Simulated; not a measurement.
# Rb2Pt3Be4, PBE: a self-consistent calculation at fixed positions

Program: an electronic-structure code (development build), plane waves with its own PAW datasets. The cell is a known structure type with other elements put in, at an estimated volume. It was generated, and needn't be a real material.

## Input

Lengths are in Å, energies in eV and positions fractional. Keys for the starting density, mixing and convergence are left out.

```yaml
crystal:
  lattice:
    - [-2.953969, 5.011115, 0.0]
    - [2.953969, 0.0, 6.148323]
    - [2.953969, 5.011115, 0.0]
  atoms:
    - { symbol: Rb, position: [0.343, 0.686, 0.657] }
    - { symbol: Rb, position: [0.657, 0.314, 0.343] }
    - { symbol: Pt, position: [0.0, 0.0, 0.0] }
    - { symbol: Be, position: [0.29, 0.24, 0.05] }
    - { symbol: Be, position: [0.95, 0.24, 0.71] }
    - { symbol: Be, position: [0.71, 0.76, 0.95] }
    - { symbol: Be, position: [0.05, 0.76, 0.29] }
    - { symbol: Pt, position: [0.0, 0.0, 0.5] }
    - { symbol: Pt, position: [0.5, 0.0, 0.0] }
kpoints:
  mp_grid: { grid: [4, 3, 4], shift: [0.0, 0.5, 0.0] }
magnetization:
  spin_polarized: false
scf:
  occupations: { method: fermi_dirac }
  lower_state_search: "off"
hamiltonian:
  pseudopotentials: { kind: paw }
  xc: pbe
basis:
  ecutwfc: 420
```

## Result

- Free energy: -44473.2922 eV per cell, -4941.4769 eV per atom (its zero depends on the PAW datasets)
- Energy extrapolated to zero smearing: -44473.2386 eV per cell
- Valence electrons: 80
- k-points at the start of the run: 17
- Spin: not polarised

Electrons near each atom are the smooth valence density's integral over a sphere (radii in Å: Rb 1.40, Pt 1.40, Be 1.31). The spheres may overlap, only waves up to 11 Å⁻¹ are summed, and the values aren't ionic charges.

| Atom | Electrons |
|---|---|
| Rb 1 | 7.52 |
| Rb 2 | 7.52 |
| Pt 3 | 17.10 |
| Be 4 | 2.09 |
| Be 5 | 2.09 |
| Be 6 | 2.09 |
| Be 7 | 2.09 |
| Pt 8 | 17.12 |
| Pt 9 | 17.12 |

Long-wave Fourier components of the smooth valence density, as its integral over the cell times exp(-iG·r), in electrons:

| h k l | d, Å | Re | Im |
|---|---|---|---|
| 0 1 0 | 6.148 | 42.4 | 0.00 |
| 1 0 1 | 5.011 | -4.51 | 0.00 |
| 1 0 0 | 4.703 | 9.21 | 0.00 |
| 1 -1 0 | 4.703 | 9.21 | 0.00 |
| 0 0 1 | 4.703 | 9.21 | 0.00 |
| 0 1 1 | 4.703 | 9.21 | 0.00 |
| 1 1 1 | 3.884 | -17.5 | 0.00 |
| 1 -1 1 | 3.884 | -17.5 | 0.00 |
| 1 1 0 | 3.192 | 19.6 | 0.00 |
| 1 -2 0 | 3.192 | 19.6 | 0.00 |
| 0 1 -1 | 3.192 | 19.6 | 0.00 |
| 0 2 1 | 3.192 | 19.6 | 0.00 |
| 0 2 0 | 3.074 | 24.8 | 0.00 |
| 1 -1 -1 | 2.954 | -0.81 | 0.00 |

This state isn't known to be the ground state.
